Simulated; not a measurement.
# Dy2H6O6, revPBE: a self-consistent calculation at fixed positions

Program: an electronic-structure code (development build), plane waves with its own PAW datasets. The cell is strained, with displaced atoms. It was generated, and needn't be a real material.

## Input

Lengths are in Å, energies in eV and positions fractional. Keys for the starting density, mixing and convergence are left out.

```yaml
crystal:
  lattice:
    - [6.146927, 0.132606, 0.118735]
    - [-2.958623, 5.32849, -0.185328]
    - [0.067565, -0.082765, 3.511505]
  atoms:
    - { symbol: Dy, position: [0.334458, 0.664127, 0.251557], spin: 5.0 }
    - { symbol: Dy, position: [0.667083, 0.333155, 0.754671], spin: 5.0 }
    - { symbol: H, position: [0.292213, 0.150542, 0.250859] }
    - { symbol: H, position: [0.139975, 0.291008, 0.749777] }
    - { symbol: H, position: [0.85493, 0.14168, 0.249324] }
    - { symbol: H, position: [0.712231, 0.852494, 0.742531] }
    - { symbol: H, position: [0.859741, 0.708277, 0.252295] }
    - { symbol: H, position: [0.152819, 0.860805, 0.747208] }
    - { symbol: O, position: [0.396247, 0.313767, 0.250672] }
    - { symbol: O, position: [0.082034, 0.395914, 0.74874] }
    - { symbol: O, position: [0.693086, 0.087126, 0.252727] }
    - { symbol: O, position: [0.59888, 0.686599, 0.750481] }
    - { symbol: O, position: [0.915752, 0.605676, 0.253076] }
    - { symbol: O, position: [0.30748, 0.915877, 0.741891] }
kpoints:
  mp_grid: { grid: [4, 4, 5], shift: [0.5, 0.5, 0.5] }
magnetization:
  spin_polarized: true
scf:
  occupations: { method: methfessel_paxton, width: 0.1493 }
hamiltonian:
  pseudopotentials: { kind: paw }
  xc: revpbe
basis:
  ecutwfc: 420
```

## Result

- Free energy: -24743.2860 eV per cell, -1767.3776 eV per atom (its zero depends on the PAW datasets)
- Energy extrapolated to zero smearing: -24743.2929 eV per cell
- Valence electrons: 82
- k-points at the start of the run: 40
- Spin: collinear
- Total spin moment of the cell: about 10.0 μB

Electrons near each atom are the smooth valence density's integral over a sphere (radii in Å: Dy 1.40, H 0.66, O 0.95). The spheres may overlap, only waves up to 11 Å⁻¹ are summed, and the values aren't ionic charges. The spin moments are the program's own, from other spheres that don't overlap.

| Atom | Electrons | Spin moment, μB |
|---|---|---|
| Dy 1 | 17.83 | 4.87 |
| Dy 2 | 17.82 | 4.87 |
| H 3 | 1.27 | 0.00 |
| H 4 | 1.38 | 0.00 |
| H 5 | 1.30 | 0.00 |
| H 6 | 1.19 | 0.00 |
| H 7 | 1.46 | 0.00 |
| H 8 | 1.45 | 0.00 |
| O 9 | 5.98 | 0.01 |
| O 10 | 6.00 | 0.00 |
| O 11 | 5.98 | 0.00 |
| O 12 | 5.96 | 0.01 |
| O 13 | 6.02 | 0.00 |
| O 14 | 6.02 | 0.00 |

Long-wave Fourier components of the smooth valence density, as its integral over the cell times exp(-iG·r), in electrons:

| h k l | d, Å | Re | Im |
|---|---|---|---|
| 1 0 0 | 5.438 | -18.6 | -0.01 |
| 0 1 0 | 5.386 | -19.1 | -0.20 |
| 1 -1 0 | 5.235 | -18.3 | 0.24 |
| 0 0 1 | 3.506 | -0.26 | -0.01 |
| 1 1 0 | 3.161 | 15.2 | 0.00 |
| 2 -1 0 | 3.070 | 13.7 | -0.69 |
| 1 -2 0 | 3.042 | 14.0 | -0.70 |
| 0 1 -1 | 3.006 | -13.8 | -0.78 |
| 1 -1 1 | 2.994 | 13.9 | -0.70 |
| 1 0 1 | 2.962 | -13.3 | 0.57 |
| 1 0 -1 | 2.932 | 13.0 | 0.51 |
| 0 1 1 | 2.876 | 12.8 | -0.28 |
| 1 -1 -1 | 2.839 | -13.1 | 0.18 |
| 2 0 0 | 2.719 | -12.7 | 0.32 |

This state isn't known to be the ground state. An open f shell has many self-consistent states, and a run often ends in a higher one.
